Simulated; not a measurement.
# Sn4Nd2Ni4, PBE: a self-consistent calculation at fixed positions

Program: an electronic-structure code (development build), plane waves with its own PAW datasets. The cell matches entry 1539403 of the Crystallography Open Database, at 0.980 times its volume per atom.

## Input

Lengths are in Å, energies in eV and positions fractional. Keys for the starting density, mixing and convergence are left out.

```yaml
crystal:
  lattice:
    - [-4.381769, 4.381769, 10.05293636]
    - [2.1908845, -2.1908845, 5.02646818]
    - [2.1908845, 2.1908845, -5.02646818]
  atoms:
    - { symbol: Sn, position: [0.19, 0.38, 0.0] }
    - { symbol: Sn, position: [0.69, 0.38, 0.0] }
    - { symbol: Sn, position: [0.31, 0.62, 0.0] }
    - { symbol: Sn, position: [0.81, 0.62, 0.0] }
    - { symbol: Nd, position: [0.0, 0.0, 0.0], spin: 3.0 }
    - { symbol: Nd, position: [0.5, 0.0, 0.0], spin: -3.0 }
    - { symbol: Ni, position: [0.375, 0.25, 0.5], spin: 2.0 }
    - { symbol: Ni, position: [0.875, 0.25, 0.5], spin: -2.0 }
    - { symbol: Ni, position: [0.125, 0.75, 0.5], spin: 2.0 }
    - { symbol: Ni, position: [0.625, 0.75, 0.5], spin: -2.0 }
kpoints:
  mp_grid: { grid: [3, 5, 6], shift: [0.5, 0.5, 0.0] }
magnetization:
  spin_polarized: true
scf:
  occupations: { method: fermi_dirac }
hamiltonian:
  pseudopotentials: { kind: paw }
  xc: pbe
basis:
  ecutwfc: 420
```

## Result

- Free energy: -62120.4709 eV per cell, -6212.0471 eV per atom (its zero depends on the PAW datasets)
- Energy extrapolated to zero smearing: -62120.2174 eV per cell
- Valence electrons: 156
- k-points at the start of the run: 46
- Spin: collinear
- Total spin moment of the cell: about 0.0 μB

Electrons near each atom are the smooth valence density's integral over a sphere (radii in Å: Sn 1.40, Nd 1.40, Ni 1.38). The spheres may overlap, only waves up to 11 Å⁻¹ are summed, and the values aren't ionic charges. The spin moments are the program's own, from other spheres that don't overlap.

| Atom | Electrons | Spin moment, μB |
|---|---|---|
| Sn 1 | 12.70 | 0.00 |
| Sn 2 | 12.70 | 0.00 |
| Sn 3 | 12.70 | 0.00 |
| Sn 4 | 12.70 | 0.00 |
| Nd 5 | 11.55 | 3.32 |
| Nd 6 | 11.55 | -3.32 |
| Ni 7 | 17.70 | 0.01 |
| Ni 8 | 17.70 | -0.01 |
| Ni 9 | 17.70 | -0.01 |
| Ni 10 | 17.70 | 0.01 |

Long-wave Fourier components of the smooth valence density, as its integral over the cell times exp(-iG·r), in electrons:

| h k l | d, Å | Re | Im |
|---|---|---|---|
| 2 1 -1 | 5.027 | -41.3 | 0.00 |
| 0 1 0 | 4.017 | -11.7 | 0.00 |
| 0 1 -1 | 4.017 | -11.7 | 0.00 |
| 2 0 0 | 4.017 | -11.7 | 0.00 |
| 2 0 -1 | 4.017 | -11.7 | 0.00 |
| 0 0 1 | 3.098 | -8.28 | 0.00 |
| 2 -1 0 | 3.098 | -8.29 | 0.00 |
| 2 2 -2 | 2.662 | 29.7 | 0.00 |
| 2 2 -1 | 2.662 | 29.7 | 0.00 |
| 4 1 -2 | 2.662 | 29.7 | 0.00 |
| 4 1 -1 | 2.662 | 29.7 | 0.00 |
| 0 2 -1 | 2.638 | 63.7 | 0.00 |
| 2 1 0 | 2.638 | 63.7 | 0.00 |
| 2 1 -2 | 2.638 | 63.7 | 0.00 |

This state isn't known to be the ground state. An open f shell has many self-consistent states, and a run often ends in a higher one.
